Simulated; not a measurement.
# Li2Co2F8, PBE: a self-consistent calculation at fixed positions

Program: an electronic-structure code (development build), plane waves with its own PAW datasets. The cell is a slab in vacuum. It was generated, and needn't be a real material.

## Input

Lengths are in Å, energies in eV and positions fractional. Keys for the starting density, mixing and convergence are left out.

```yaml
crystal:
  lattice:
    - [5.357522, 0.0, 0.0]
    - [-2.528825, -4.89732, 0.0]
    - [0.0, 0.0, 13.869123]
  atoms:
    - { symbol: Li, position: [0.535475, 0.005337, 0.308298] }
    - { symbol: Li, position: [0.534428, 0.520109, 0.141414] }
    - { symbol: Co, position: [0.01068, 0.990354, 0.147414] }
    - { symbol: Co, position: [0.059673, 0.536854, 0.300311] }
    - { symbol: F, position: [0.880098, 0.690828, 0.075219] }
    - { symbol: F, position: [0.182581, 0.834423, 0.235755] }
    - { symbol: F, position: [0.189999, 0.357069, 0.20591] }
    - { symbol: F, position: [0.844428, 0.169383, 0.037724] }
    - { symbol: F, position: [0.327352, 0.615944, 0.027863] }
    - { symbol: F, position: [0.681684, 0.901929, 0.2023] }
    - { symbol: F, position: [0.708874, 0.398431, 0.242484] }
    - { symbol: F, position: [0.331384, 0.140475, 0.079988] }
kpoints:
  mp_grid: { grid: [4, 4, 1], shift: [0.5, 0.5, 0.0] }
magnetization:
  spin_polarized: false
scf:
  occupations: { method: cold, width: 0.0182 }
  lower_state_search: "off"
hamiltonian:
  pseudopotentials: { kind: paw }
  xc: pbe
basis:
  ecutwfc: 420
```

## Result

- Free energy: -17121.5493 eV per cell, -1426.7958 eV per atom (its zero depends on the PAW datasets)
- Energy extrapolated to zero smearing: -17121.5491 eV per cell
- Valence electrons: 96
- k-points at the start of the run: 8
- Spin: not polarised

Electrons near each atom are the smooth valence density's integral over a sphere (radii in Å: Li 1.40, Co 1.39, F 0.96). The spheres may overlap, only waves up to 11 Å⁻¹ are summed, and the values aren't ionic charges.

| Atom | Electrons |
|---|---|
| Li 1 | 3.05 |
| Li 2 | 3.80 |
| Co 3 | 17.80 |
| Co 4 | 17.18 |
| F 5 | 6.64 |
| F 6 | 6.78 |
| F 7 | 6.69 |
| F 8 | 6.43 |
| F 9 | 6.41 |
| F 10 | 6.75 |
| F 11 | 6.69 |
| F 12 | 6.63 |

Long-wave Fourier components of the smooth valence density, as its integral over the cell times exp(-iG·r), in electrons:

| h k l | d, Å | Re | Im |
|---|---|---|---|
| 0 0 1 | 13.869 | 36.8 | -70.3 |
| 0 0 2 | 6.935 | -24.2 | -32.4 |
| 0 1 0 | 4.897 | -0.55 | 4.61 |
| 1 0 0 | 4.760 | 26.5 | -6.68 |
| 1 -1 0 | 4.639 | -1.47 | 1.10 |
| 0 0 3 | 4.623 | -2.32 | 4.41 |
| 0 1 1 | 4.618 | 15.5 | 1.16 |
| 0 1 -1 | 4.618 | 7.09 | -2.24 |
| 1 0 1 | 4.503 | 0.51 | -22.4 |
| 1 0 -1 | 4.503 | 10.7 | 21.8 |
| 1 -1 1 | 4.400 | 13.4 | 4.90 |
| 1 -1 -1 | 4.400 | 17.8 | -1.35 |
| 0 1 2 | 4.000 | 4.95 | -23.4 |
| 0 1 -2 | 4.000 | 7.30 | 16.8 |

This state isn't known to be the ground state.
